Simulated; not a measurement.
# Na2O4V2, PBE +U with spin-orbit coupling: a self-consistent calculation at fixed positions

Program: an electronic-structure code (development build), plane waves with its own PAW datasets. The cell is a known structure type with other elements put in, at an estimated volume. It was generated, and needn't be a real material.

## Input

Lengths are in Å, energies in eV and positions fractional. Keys for the starting density, mixing and convergence are left out.

```yaml
crystal:
  lattice:
    - [1.552189, 2.688474, 0.0]
    - [-1.55219, 0.896161, 5.187995]
    - [3.104379, -1.792313, 5.187995]
  atoms:
    - { symbol: Na, position: [0.0, 0.0, 0.0] }
    - { symbol: Na, position: [0.5, 0.5, 0.5] }
    - { symbol: O, position: [0.0, 0.468, 0.234] }
    - { symbol: O, position: [0.5, 0.968, 0.734] }
    - { symbol: O, position: [0.0, 0.532, 0.766] }
    - { symbol: O, position: [0.5, 0.032, 0.266] }
    - { symbol: V, position: [0.0, 0.0, 0.5], spin: 2, spin_axis: [0.49229, -0.28423, 0.82272] }
    - { symbol: V, position: [0.5, 0.5, 0.0], spin: -2, spin_axis: [0.49229, -0.28423, 0.82272] }
kpoints:
  mp_grid: { grid: [6, 4, 4], shift: [0.5, 0.5, 0.0] }
magnetization:
  noncollinear: true
  spin_orbit: true
scf:
  occupations: { method: cold, width: 0.2765 }
hamiltonian:
  pseudopotentials: { kind: paw_fr }
  xc: pbe
  hubbard:
    projectors: all-electron-ortho-atomic
    sites: [{ species: V, l: d, u_eff: 6.4 }]
basis:
  ecutwfc: 420
```

## Result

- Free energy: -11066.8534 eV per cell, -1383.3567 eV per atom (its zero depends on the PAW datasets)
- Energy extrapolated to zero smearing: -11066.8534 eV per cell
- Valence electrons: 68
- k-points at the start of the run: 48
- Spin: spinor wavefunctions
- Total spin moment of the cell: about (0.0, 0.0, 0.0) μB

Electrons near each atom are the smooth valence density's integral over a sphere (radii in Å: Na 1.40, O 0.95, V 1.40). The spheres may overlap, only waves up to 11 Å⁻¹ are summed, and the values aren't ionic charges. The spin moments are the program's own, under a smooth weight round each atom that overlaps its neighbours', so an atom can show some of a neighbour's spin and they needn't add up to the total.

| Atom | Electrons | Spin moment (x, y, z), μB |
|---|---|---|
| Na 1 | 8.55 | 0.00, -0.01, 0.00 |
| Na 2 | 8.55 | 0.00, 0.01, 0.00 |
| O 3 | 5.75 | -0.03, -0.04, -0.01 |
| O 4 | 5.75 | 0.03, 0.04, 0.01 |
| O 5 | 5.75 | -0.03, -0.04, -0.01 |
| O 6 | 5.75 | 0.03, 0.04, 0.01 |
| V 7 | 12.40 | 1.01, 1.36, 0.23 |
| V 8 | 12.40 | -1.05, -1.33, -0.22 |

Eigenvalues of the Hubbard occupation matrices (spin and orbital together):

- V 7 3d: 0.06 0.06 0.07 0.08 0.19 0.20 0.24 0.24 0.99 0.99
- V 8 3d: 0.06 0.06 0.07 0.08 0.19 0.20 0.24 0.24 0.99 0.99

Long-wave Fourier components of the smooth valence density, as its integral over the cell times exp(-iG·r), in electrons:

| h k l | d, Å | Re | Im |
|---|---|---|---|
| 0 1 1 | 5.188 | -12.3 | 0.00 |
| 1 0 -1 | 2.649 | -0.54 | 0.00 |
| 0 1 -1 | 2.649 | -0.51 | 0.00 |
| 1 0 1 | 2.649 | -0.54 | 0.00 |
| 0 2 2 | 2.594 | 13.9 | 0.00 |
| 1 1 0 | 2.541 | 11.0 | 0.00 |
| 0 0 2 | 2.541 | 11.0 | 0.00 |
| 1 -1 0 | 2.541 | 11.0 | 0.00 |
| 1 -1 -2 | 2.212 | 37.0 | 0.00 |
| 0 2 0 | 2.212 | 36.9 | 0.00 |
| 1 1 2 | 2.212 | 37.0 | 0.00 |
| 1 2 1 | 2.035 | 4.97 | 0.00 |
| 0 1 3 | 2.035 | 4.97 | 0.00 |
| 1 -2 -1 | 2.035 | 4.97 | 0.00 |

This state isn't known to be the ground state.
